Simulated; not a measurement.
# LaS2Rb, a composed functional: a self-consistent calculation at fixed positions

Program: an electronic-structure code (development build), plane waves with its own PAW datasets. The cell matches entry 4030785 of the Crystallography Open Database, at 1.022 times its volume per atom.

## Input

Lengths are in Å, energies in eV and positions fractional. Keys for the starting density, mixing and convergence are left out.

```yaml
crystal:
  lattice:
    - [4.327991, 0.0, 0.0]
    - [-2.163996, 3.748155, 0.0]
    - [-2.163996, 1.249385, 7.700248]
  atoms:
    - { symbol: La, position: [0.5, 0.5, 0.5] }
    - { symbol: S, position: [0.2337, 0.7663, 0.7011] }
    - { symbol: S, position: [0.7663, 0.2337, 0.2989] }
    - { symbol: Rb, position: [0.0, 0.0, 0.0] }
kpoints:
  mp_grid: { grid: [5, 5, 3], shift: [0.5, 0.5, 0.0] }
magnetization:
  spin_polarized: false
scf:
  occupations: { method: fermi_dirac }
  lower_state_search: "off"
hamiltonian:
  pseudopotentials: { kind: paw }
  xc: { exchange: { rpbe: 0.86, slater: 0.14 }, correlation: pbe }
basis:
  ecutwfc: 420
```

## Result

- Free energy: -11282.4910 eV per cell, -2820.6228 eV per atom (its zero depends on the PAW datasets)
- Energy extrapolated to zero smearing: -11282.4910 eV per cell
- Valence electrons: 32
- k-points at the start of the run: 24
- Spin: not polarised

Electrons near each atom are the smooth valence density's integral over a sphere (radii in Å: La 1.40, S 1.32, Rb 1.40). The spheres may overlap, only waves up to 11 Å⁻¹ are summed, and the values aren't ionic charges.

| Atom | Electrons |
|---|---|
| La 1 | 8.14 |
| S 2 | 5.34 |
| S 3 | 5.34 |
| Rb 4 | 7.47 |

Long-wave Fourier components of the smooth valence density, as its integral over the cell times exp(-iG·r), in electrons:

| h k l | d, Å | Re | Im |
|---|---|---|---|
| 0 0 1 | 7.700 | -4.68 | 0.00 |
| 0 0 2 | 3.850 | 4.84 | 0.00 |
| 1 0 0 | 3.700 | 0.66 | 0.00 |
| 0 1 0 | 3.700 | 0.66 | 0.00 |
| 1 -1 -1 | 3.700 | 0.66 | 0.00 |
| 0 1 1 | 3.565 | 3.38 | 0.00 |
| 1 0 -1 | 3.565 | 3.38 | 0.00 |
| 1 -1 0 | 3.565 | 3.38 | 0.00 |
| 1 0 1 | 3.144 | 14.2 | 0.00 |
| 1 -1 -2 | 3.144 | 14.2 | 0.00 |
| 0 1 -1 | 3.144 | 14.2 | 0.00 |
| 0 1 2 | 2.911 | 2.69 | 0.00 |
| 1 0 -2 | 2.911 | 2.69 | 0.00 |
| 1 -1 1 | 2.911 | 2.69 | 0.00 |

This state isn't known to be the ground state.
